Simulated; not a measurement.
# BaY2NiO5, PBE: a self-consistent calculation at fixed positions

Program: an electronic-structure code (development build), plane waves with its own PAW datasets. The cell is strained, with displaced atoms. It was generated, and needn't be a real material.

## Input

Lengths are in Å, energies in eV and positions fractional. Keys for the starting density, mixing and convergence are left out.

```yaml
crystal:
  lattice:
    - [-0.041365, 5.663662, 0.051808]
    - [3.735512, -0.027004, -0.018551]
    - [1.874999, 2.767415, -5.659506]
  atoms:
    - { symbol: Ba, position: [0.501939, 0.994691, 0.008397] }
    - { symbol: "Y", position: [0.203384, 0.193759, 0.595376] }
    - { symbol: "Y", position: [0.78349, 0.797669, 0.407262] }
    - { symbol: Ni, position: [0.004183, 0.50446, 0.999209] }
    - { symbol: O, position: [0.389747, 0.640193, 0.709135] }
    - { symbol: O, position: [0.904333, 0.64703, 0.704061] }
    - { symbol: O, position: [0.598045, 0.337345, 0.299715] }
    - { symbol: O, position: [0.095096, 0.356443, 0.295229] }
    - { symbol: O, position: [0.008933, 0.997805, 0.989462] }
kpoints:
  mp_grid: { grid: [4, 5, 3], shift: [0.0, 0.0, 0.0] }
magnetization:
  spin_polarized: false
scf:
  occupations: { method: fermi_dirac }
  lower_state_search: "off"
hamiltonian:
  pseudopotentials: { kind: paw }
  xc: pbe
basis:
  ecutwfc: 420
```

## Result

- Free energy: -22335.1023 eV per cell, -2481.6780 eV per atom (its zero depends on the PAW datasets)
- Energy extrapolated to zero smearing: -22335.0220 eV per cell
- Valence electrons: 80
- k-points at the start of the run: 31
- Spin: not polarised

Electrons near each atom are the smooth valence density's integral over a sphere (radii in Å: Ba 1.40, Y 1.40, Ni 1.38, O 0.95). The spheres may overlap, only waves up to 11 Å⁻¹ are summed, and the values aren't ionic charges.

| Atom | Electrons |
|---|---|
| Ba 1 | 7.39 |
| Y 2 | 9.12 |
| Y 3 | 9.05 |
| Ni 4 | 18.17 |
| O 5 | 5.68 |
| O 6 | 5.67 |
| O 7 | 5.69 |
| O 8 | 5.67 |
| O 9 | 5.79 |

Long-wave Fourier components of the smooth valence density, as its integral over the cell times exp(-iG·r), in electrons:

| h k l | d, Å | Re | Im |
|---|---|---|---|
| 0 0 1 | 5.675 | 8.58 | 0.29 |
| 1 0 0 | 5.104 | 19.4 | -0.82 |
| 1 0 1 | 5.031 | 20.7 | 0.38 |
| 0 1 1 | 3.558 | -13.8 | 0.51 |
| 0 1 0 | 3.538 | -12.9 | 0.37 |
| 1 0 -1 | 3.172 | 5.78 | -1.78 |
| 1 -1 0 | 3.139 | -2.54 | -0.03 |
| 1 0 2 | 3.120 | 5.37 | 0.26 |
| 1 1 1 | 3.098 | -1.78 | 1.57 |
| 0 0 2 | 2.838 | 9.61 | 0.68 |
| 2 0 1 | 2.831 | 12.8 | -0.80 |
| 1 -1 -1 | 2.768 | -19.9 | -0.89 |
| 1 -1 1 | 2.726 | -18.8 | 0.76 |
| 1 1 0 | 2.721 | -19.4 | 0.87 |

This state isn't known to be the ground state.
